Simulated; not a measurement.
# O2Si4N4, a composed functional: a self-consistent calculation at fixed positions

Program: an electronic-structure code (development build), plane waves with its own PAW datasets. The cell is strained, with displaced atoms. It was generated, and needn't be a real material.

## Input

Lengths are in Å, energies in eV and positions fractional. Keys for the starting density, mixing and convergence are left out.

```yaml
crystal:
  lattice:
    - [4.356421, 2.707238, -0.038224]
    - [4.350675, -2.697915, 0.007313]
    - [0.016855, 0.040291, -4.781018]
  atoms:
    - { symbol: O, position: [0.22709, 0.748116, 0.773105] }
    - { symbol: O, position: [0.751339, 0.249341, 0.277744] }
    - { symbol: Si, position: [0.367246, 0.024607, 0.743515] }
    - { symbol: Si, position: [0.651942, 0.991754, 0.194734] }
    - { symbol: Si, position: [0.963026, 0.671827, 0.729268] }
    - { symbol: Si, position: [0.041113, 0.294552, 0.176568] }
    - { symbol: "N", position: [0.330211, 0.110358, 0.334489] }
    - { symbol: "N", position: [0.653993, 0.901566, 0.888307] }
    - { symbol: "N", position: [0.932529, 0.685116, 0.395087] }
    - { symbol: "N", position: [0.085544, 0.375369, 0.84676] }
kpoints:
  mp_grid: { grid: [2, 2, 2], shift: [0, 0, 0] }
magnetization:
  spin_polarized: false
scf:
  occupations: { method: methfessel_paxton, width: 0.2034 }
hamiltonian:
  pseudopotentials: { kind: paw }
  xc:
    exchange: pbe
    correlation: pbe
    exx: { coeff: 0.384, omega: 0.133 }
basis:
  ecutwfc: 420
```

## Result

The hybrid ran on the mesh above. Its free energy and density were then corrected to a 4×4×4 mesh, by adding the change that a PBE run showed between the two meshes.

- Free energy: -5221.3099 eV per cell, -522.1310 eV per atom (its zero depends on the PAW datasets)
- Valence electrons: 48
- k-points at the start of the run: 8
- Spin: not polarised

Electrons near each atom are the smooth valence density's integral over a sphere (radii in Å: O 0.95, Si 1.40, N 1.02). The spheres may overlap, only waves up to 11 Å⁻¹ are summed, and the values aren't ionic charges.

| Atom | Electrons |
|---|---|
| O 1 | 5.92 |
| O 2 | 5.95 |
| Si 3 | 5.46 |
| Si 4 | 6.76 |
| Si 5 | 7.82 |
| Si 6 | 6.06 |
| N 7 | 5.47 |
| N 8 | 5.81 |
| N 9 | 5.23 |
| N 10 | 5.61 |

Long-wave Fourier components of the smooth valence density, as its integral over the cell times exp(-iG·r), in electrons:

| h k l | d, Å | Re | Im |
|---|---|---|---|
| 0 0 1 | 4.780 | 1.20 | 0.15 |
| 1 0 0 | 4.596 | 5.48 | -0.55 |
| 0 1 0 | 4.588 | 4.43 | 0.48 |
| 1 1 0 | 4.354 | -9.78 | 2.78 |
| 1 0 1 | 3.343 | 6.80 | 1.86 |
| 0 1 -1 | 3.328 | 11.4 | 1.65 |
| 0 1 1 | 3.293 | -9.55 | -2.70 |
| 1 0 -1 | 3.284 | -9.68 | -1.12 |
| 1 1 1 | 3.230 | -2.01 | -1.96 |
| 1 1 -1 | 3.208 | -0.74 | 0.05 |
| 1 -1 0 | 2.702 | -9.47 | -0.34 |
| 2 1 0 | 2.559 | -4.35 | 1.97 |
| 1 2 0 | 2.555 | -7.51 | -0.05 |
| 0 0 2 | 2.390 | -9.80 | 12.8 |

This state isn't known to be the ground state.
